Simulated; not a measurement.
# Ca10Hg6, r2SCAN: a self-consistent calculation at fixed positions

Program: an electronic-structure code (development build), plane waves with its own PAW datasets. The cell is a slab in vacuum. It was generated, and needn't be a real material.

## Input

Lengths are in Å, energies in eV and positions fractional. Keys for the starting density, mixing and convergence are left out.

```yaml
crystal:
  lattice:
    - [8.215326, 0.0, 0.0]
    - [4.178172, -8.487517, 0.0]
    - [0.0, 0.0, 15.586753]
  atoms:
    - { symbol: Ca, position: [0.774735, 0.76587, 0.047242] }
    - { symbol: Ca, position: [0.263611, 0.825257, 0.124476] }
    - { symbol: Ca, position: [0.309524, 0.083347, 0.346573] }
    - { symbol: Ca, position: [0.864145, 0.989396, 0.275285] }
    - { symbol: Ca, position: [0.61719, 0.44478, 0.138346] }
    - { symbol: Ca, position: [0.077636, 0.527019, 0.214512] }
    - { symbol: Ca, position: [0.812653, 0.771108, 0.446945] }
    - { symbol: Ca, position: [0.325668, 0.698592, 0.361945] }
    - { symbol: Ca, position: [0.823859, 0.391522, 0.347444] }
    - { symbol: Ca, position: [0.430958, 0.133744, 0.134162] }
    - { symbol: Hg, position: [0.245104, 0.500041, 0.015664] }
    - { symbol: Hg, position: [0.619266, 0.771381, 0.246043] }
    - { symbol: Hg, position: [0.850891, 0.050621, 0.067529] }
    - { symbol: Hg, position: [0.15616, 0.456885, 0.411139] }
    - { symbol: Hg, position: [0.031891, 0.202481, 0.185696] }
    - { symbol: Hg, position: [0.496625, 0.31037, 0.301593] }
kpoints:
  mp_grid: { grid: [3, 2, 1], shift: [0.5, 0.0, 0.0] }
magnetization:
  spin_polarized: false
scf:
  occupations: { method: methfessel_paxton, width: 0.2287 }
  lower_state_search: "off"
hamiltonian:
  pseudopotentials: { kind: paw }
  xc: r2scan
basis:
  ecutwfc: 500
```

## Result

- Free energy: -101184.4533 eV per cell, -6324.0283 eV per atom (its zero depends on the PAW datasets)
- Energy extrapolated to zero smearing: -101184.4433 eV per cell
- Valence electrons: 220
- k-points at the start of the run: 4
- Spin: not polarised

Electrons near each atom are the smooth valence density's integral over a sphere (radii in Å: Ca 1.40, Hg 1.40). The spheres may overlap, only waves up to 11 Å⁻¹ are summed, and the values aren't ionic charges.

| Atom | Electrons |
|---|---|
| Ca 1 | 8.30 |
| Ca 2 | 8.31 |
| Ca 3 | 8.32 |
| Ca 4 | 8.33 |
| Ca 5 | 8.32 |
| Ca 6 | 8.34 |
| Ca 7 | 8.28 |
| Ca 8 | 8.30 |
| Ca 9 | 8.35 |
| Ca 10 | 8.35 |
| Hg 11 | 18.52 |
| Hg 12 | 18.59 |
| Hg 13 | 18.59 |
| Hg 14 | 18.61 |
| Hg 15 | 18.65 |
| Hg 16 | 18.64 |

Long-wave Fourier components of the smooth valence density, as its integral over the cell times exp(-iG·r), in electrons:

| h k l | d, Å | Re | Im |
|---|---|---|---|
| 0 0 1 | 15.587 | 25.7 | -147 |
| 0 1 0 | 8.488 | -16.2 | -11.3 |
| 0 0 2 | 7.793 | -20.1 | -5.53 |
| 0 1 1 | 7.454 | 1.34 | 0.60 |
| 0 1 -1 | 7.454 | 31.4 | -4.86 |
| 1 1 0 | 7.419 | -11.8 | 27.4 |
| 1 0 0 | 7.371 | 7.58 | -5.94 |
| 1 1 1 | 6.699 | 20.8 | 14.8 |
| 1 1 -1 | 6.699 | 23.0 | 2.16 |
| 1 0 1 | 6.663 | 7.74 | 9.62 |
| 1 0 -1 | 6.663 | 3.37 | 2.66 |
| 0 1 2 | 5.740 | -14.3 | -13.5 |
| 0 1 -2 | 5.740 | -10.6 | 44.7 |
| 1 1 2 | 5.373 | -14.3 | 19.4 |

This state isn't known to be the ground state.
